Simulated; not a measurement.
# Cr4V2C4, PBE: a self-consistent calculation at fixed positions

Program: an electronic-structure code (development build), plane waves with its own PAW datasets. The cell is strained, with displaced atoms. It was generated, and needn't be a real material.

## Input

Lengths are in Å, energies in eV and positions fractional. Keys for the starting density, mixing and convergence are left out.

```yaml
crystal:
  lattice:
    - [2.83321, -0.00403, 0.008157]
    - [1.423159, -4.556616, 0.005786]
    - [-0.020003, 0.002575, -6.859381]
  atoms:
    - { symbol: Cr, position: [0.129165, 0.741706, 0.939288] }
    - { symbol: Cr, position: [0.868224, 0.282999, 0.42889] }
    - { symbol: Cr, position: [0.837821, 0.259705, 0.067738] }
    - { symbol: Cr, position: [0.135543, 0.712132, 0.570539] }
    - { symbol: V, position: [0.417088, 0.201427, 0.739781] }
    - { symbol: V, position: [0.559737, 0.825938, 0.243007] }
    - { symbol: C, position: [0.772686, 0.470884, 0.752176] }
    - { symbol: C, position: [0.299998, 0.4874, 0.265133] }
    - { symbol: C, position: [0.527595, 0.989055, 0.009736] }
    - { symbol: C, position: [0.473938, 0.023359, 0.500241] }
kpoints:
  mp_grid: { grid: [7, 4, 3], shift: [0.5, 0.0, 0.0] }
magnetization:
  spin_polarized: false
scf:
  occupations: { method: fermi_dirac, width: 0.0108 }
  lower_state_search: "off"
hamiltonian:
  pseudopotentials: { kind: paw }
  xc: pbe
basis:
  ecutwfc: 420
```

## Result

- Free energy: -20339.5813 eV per cell, -2033.9581 eV per atom (its zero depends on the PAW datasets)
- Energy extrapolated to zero smearing: -20339.5803 eV per cell
- Valence electrons: 98
- k-points at the start of the run: 43
- Spin: not polarised

Electrons near each atom are the smooth valence density's integral over a sphere (radii in Å: Cr 1.40, V 1.40, C 1.06). The spheres may overlap, only waves up to 11 Å⁻¹ are summed, and the values aren't ionic charges.

| Atom | Electrons |
|---|---|
| Cr 1 | 14.49 |
| Cr 2 | 14.75 |
| Cr 3 | 14.50 |
| Cr 4 | 14.15 |
| V 5 | 13.78 |
| V 6 | 13.55 |
| C 7 | 4.07 |
| C 8 | 3.97 |
| C 9 | 4.62 |
| C 10 | 4.37 |

Long-wave Fourier components of the smooth valence density, as its integral over the cell times exp(-iG·r), in electrons:

| h k l | d, Å | Re | Im |
|---|---|---|---|
| 0 0 1 | 6.859 | -0.10 | -0.77 |
| 0 1 0 | 4.555 | 1.70 | -1.84 |
| 0 1 -1 | 3.796 | 2.73 | 3.65 |
| 0 1 1 | 3.793 | 4.20 | 0.10 |
| 0 0 2 | 3.430 | 8.78 | -2.36 |
| 0 1 -2 | 2.741 | -0.95 | 2.56 |
| 0 1 2 | 2.739 | -0.22 | 0.41 |
| 1 1 0 | 2.708 | 8.15 | 1.63 |
| 1 0 0 | 2.703 | 3.79 | 0.08 |
| 1 1 -1 | 2.523 | 18.9 | 1.60 |
| 1 0 -1 | 2.519 | -13.6 | 0.49 |
| 1 1 1 | 2.514 | -13.0 | -0.12 |
| 1 0 1 | 2.510 | 12.4 | 3.88 |
| 0 0 3 | 2.286 | 2.62 | -0.76 |

This state isn't known to be the ground state.
